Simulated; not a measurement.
# ZrCs2Cl6, ωPBEh: a self-consistent calculation at fixed positions

Program: an electronic-structure code (development build), plane waves with its own PAW datasets. The cell is strained, with displaced atoms. It was generated, and needn't be a real material.

## Input

Lengths are in Å, energies in eV and positions fractional. Keys for the starting density, mixing and convergence are left out.

```yaml
crystal:
  lattice:
    - [0.01326, 5.184322, 5.188603]
    - [5.119495, 0.028422, 5.17344]
    - [5.080333, 5.129998, 0.067584]
  atoms:
    - { symbol: Zr, position: [0.996999, 0.009995, 0.011324] }
    - { symbol: Cs, position: [0.249113, 0.241382, 0.251185] }
    - { symbol: Cs, position: [0.744747, 0.754357, 0.747474] }
    - { symbol: Cl, position: [0.762356, 0.244054, 0.225762] }
    - { symbol: Cl, position: [0.234338, 0.758874, 0.229088] }
    - { symbol: Cl, position: [0.216569, 0.777029, 0.782258] }
    - { symbol: Cl, position: [0.745139, 0.241306, 0.771273] }
    - { symbol: Cl, position: [0.230778, 0.240034, 0.761257] }
    - { symbol: Cl, position: [0.773625, 0.778022, 0.237274] }
kpoints:
  mp_grid: { grid: [2, 2, 2], shift: [0, 0, 0] }
magnetization:
  spin_polarized: false
scf:
  occupations: { method: fermi_dirac }
hamiltonian:
  pseudopotentials: { kind: paw }
  xc: wpbeh
basis:
  ecutwfc: 420
```

## Result

The hybrid ran on the mesh above. Its free energy and density were then corrected to a 3×3×3 mesh, by adding the change that a PBE run showed between the two meshes.

- Free energy: -22031.6067 eV per cell, -2447.9563 eV per atom (its zero depends on the PAW datasets)
- Valence electrons: 72
- k-points at the start of the run: 8
- Spin: not polarised

Electrons near each atom are the smooth valence density's integral over a sphere (radii in Å: Zr 1.40, Cs 1.40, Cl 1.28). The spheres may overlap, only waves up to 11 Å⁻¹ are summed, and the values aren't ionic charges.

| Atom | Electrons |
|---|---|
| Zr 1 | 10.28 |
| Cs 2 | 6.68 |
| Cs 3 | 6.68 |
| Cl 4 | 6.35 |
| Cl 5 | 6.32 |
| Cl 6 | 6.33 |
| Cl 7 | 6.27 |
| Cl 8 | 6.31 |
| Cl 9 | 6.33 |

Long-wave Fourier components of the smooth valence density, as the integral over the cell of the density times exp(-iG·r), in electrons:

| h k l | d, Å | Re | Im |
|---|---|---|---|
| 1 1 1 | 5.963 | 14.3 | -1.09 |
| 1 0 0 | 5.942 | 13.0 | 0.31 |
| 0 1 0 | 5.919 | 13.3 | -0.76 |
| 0 0 1 | 5.859 | 13.8 | -0.63 |
| 1 1 0 | 5.146 | 8.67 | 0.72 |
| 1 0 1 | 5.142 | 8.40 | -1.10 |
| 0 1 1 | 5.093 | 8.69 | -1.02 |
| 2 1 1 | 3.667 | 7.04 | -0.30 |
| 1 2 1 | 3.639 | 7.01 | 1.56 |
| 1 -1 0 | 3.628 | 6.71 | -0.72 |
| 1 1 2 | 3.609 | 6.88 | -1.62 |
| 0 1 -1 | 3.609 | 6.61 | 0.32 |
| 1 0 -1 | 3.602 | 6.91 | 0.73 |
| 2 2 1 | 3.121 | 4.47 | -0.41 |

This state isn't known to be the ground state.
